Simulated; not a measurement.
# CH3, B3LYP: a self-consistent calculation at fixed positions

Program: an electronic-structure code (development build), plane waves with its own PAW datasets. The system is an isolated atom, molecule or cluster in a periodic box.

## Input

Lengths are in Å, energies in eV and positions fractional. Keys for the starting density, mixing and convergence are left out.

```yaml
crystal:
  lattice:
    - [9.439432, 0.0, 0.0]
    - [0.0, 9.083648, 0.0]
    - [0.0, 0.0, 7.804061]
  atoms:
    - { symbol: C, position: [0.526830107, 0.513164345, 0.541318613], spin: 1.0 }
    - { symbol: H, position: [0.585863615, 0.407337244, 0.525616258], spin: 0.0 }
    - { symbol: H, position: [0.414136385, 0.489745206, 0.51023632], spin: 0.0 }
    - { symbol: H, position: [0.566931685, 0.592662756, 0.458681387], spin: 0.0 }
kpoints:
  mp_grid: { grid: [1, 1, 1], shift: [0, 0, 0] }
magnetization:
  spin_polarized: true
scf:
  occupations: { method: cold, width: 0.0457 }
hamiltonian:
  pseudopotentials: { kind: paw }
  xc: b3lyp
basis:
  ecutwfc: 420
```

## Result

- Free energy: -298.8637 eV per cell, -74.7159 eV per atom (its zero depends on the PAW datasets)
- Valence electrons: 7
- k-points at the start of the run: 1
- Spin: collinear
- Total spin moment of the cell: about 1.0 μB

Electrons near each atom are the smooth valence density's integral over a sphere (radii in Å: C 1.06, H 0.66). The spheres may overlap, only waves up to 11 Å⁻¹ are summed, and the values aren't ionic charges. The spin moments are the program's own, from other spheres that don't overlap.

| Atom | Electrons | Spin moment, μB |
|---|---|---|
| C 1 | 4.18 | 0.16 |
| H 2 | 0.84 | 0.00 |
| H 3 | 0.85 | 0.00 |
| H 4 | 0.94 | 0.00 |

Long-wave Fourier components of the smooth valence density, as its integral over the cell times exp(-iG·r), in electrons:

| h k l | d, Å | Re | Im |
|---|---|---|---|
| 1 0 0 | 9.439 | -6.25 | 1.02 |
| 0 1 0 | 9.084 | -6.30 | 0.27 |
| 0 0 1 | 7.804 | -6.28 | 0.99 |
| 1 1 0 | 6.545 | 5.62 | -1.12 |
| 1 -1 0 | 6.545 | 5.67 | -0.57 |
| 1 0 1 | 6.015 | 5.50 | -1.81 |
| 1 0 -1 | 6.015 | 5.73 | -0.01 |
| 0 1 1 | 5.920 | 5.78 | -1.15 |
| 0 1 -1 | 5.920 | 5.56 | 0.69 |
| 1 1 1 | 5.015 | -5.04 | 1.90 |
| 1 1 -1 | 5.015 | -5.07 | 0.08 |
| 1 -1 1 | 5.015 | -4.90 | 1.29 |
| 1 -1 -1 | 5.015 | -5.29 | -0.27 |
| 2 0 0 | 4.720 | 4.41 | -1.67 |

This state isn't known to be the ground state.
